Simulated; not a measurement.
# Pb2Co2F6, PBE: a self-consistent calculation at fixed positions

Program: an electronic-structure code (development build), plane waves with its own PAW datasets. The cell is a known structure type with other elements put in, at an estimated volume. It was generated, and needn't be a real material.

## Input

Lengths are in Å, energies in eV and positions fractional. Keys for the starting density, mixing and convergence are left out.

```yaml
crystal:
  lattice:
    - [7.94325, 0.0, 0.0]
    - [0.0, 3.971625, 0.0]
    - [0.0, 0.0, 4.883001]
  atoms:
    - { symbol: Pb, position: [0.0, 0.0, 0.0] }
    - { symbol: Pb, position: [0.5, 0.0, 0.0] }
    - { symbol: Co, position: [0.25, 0.5, 0.5668] }
    - { symbol: Co, position: [0.75, 0.5, 0.5668] }
    - { symbol: F, position: [0.25, 0.5, 0.2102] }
    - { symbol: F, position: [0.75, 0.5, 0.2102] }
    - { symbol: F, position: [0.25, 0.0, 0.6889] }
    - { symbol: F, position: [0.75, 0.0, 0.6889] }
    - { symbol: F, position: [0.0, 0.5, 0.6889] }
    - { symbol: F, position: [0.5, 0.5, 0.6889] }
kpoints:
  mp_grid: { grid: [3, 5, 4], shift: [0.0, 0.0, 0.0] }
magnetization:
  spin_polarized: true
  magnetic_field: -54.74
scf:
  occupations: { method: fermi_dirac }
hamiltonian:
  pseudopotentials: { kind: paw }
  xc: pbe
basis:
  ecutwfc: 420
```

## Result

- Free energy: -38912.7069 eV per cell, -3891.2707 eV per atom (its zero depends on the PAW datasets)
- Energy extrapolated to zero smearing: -38912.5742 eV per cell
- Valence electrons: 104
- k-points at the start of the run: 18
- Spin: collinear
- Total spin moment of the cell: about -4.6 μB

Electrons near each atom are the smooth valence density's integral over a sphere (radii in Å: Pb 1.40, Co 1.39, F 0.96). The spheres may overlap, only waves up to 11 Å⁻¹ are summed, and the values aren't ionic charges. The spin moments are the program's own, from other spheres that don't overlap.

| Atom | Electrons | Spin moment, μB |
|---|---|---|
| Pb 1 | 11.75 | 0.03 |
| Pb 2 | 11.75 | 0.03 |
| Co 3 | 16.96 | -1.95 |
| Co 4 | 16.96 | -1.95 |
| F 5 | 6.75 | -0.06 |
| F 6 | 6.75 | -0.06 |
| F 7 | 6.71 | -0.04 |
| F 8 | 6.71 | -0.04 |
| F 9 | 6.71 | -0.04 |
| F 10 | 6.71 | -0.04 |

Long-wave Fourier components of the smooth valence density, as its integral over the cell times exp(-iG·r), in electrons:

| h k l | d, Å | Re | Im |
|---|---|---|---|
| 0 0 1 | 4.883 | -12.5 | 23.3 |
| 0 1 0 | 3.972 | -21.6 | 0.00 |
| 2 0 0 | 3.972 | -21.6 | 0.00 |
| 0 1 1 | 3.081 | 35.7 | 0.39 |
| 0 1 -1 | 3.081 | 35.7 | -0.39 |
| 2 0 1 | 3.081 | 35.8 | 0.39 |
| 2 0 -1 | 3.081 | 35.8 | -0.39 |
| 2 1 0 | 2.808 | 27.7 | 0.00 |
| 2 -1 0 | 2.808 | 27.7 | 0.00 |
| 0 0 2 | 2.442 | 4.55 | -34.7 |
| 2 1 1 | 2.434 | 0.79 | -18.0 |
| 2 1 -1 | 2.434 | 0.79 | 18.0 |
| 2 -1 1 | 2.434 | 0.79 | -18.0 |
| 2 -1 -1 | 2.434 | 0.79 | 18.0 |

This state isn't known to be the ground state.
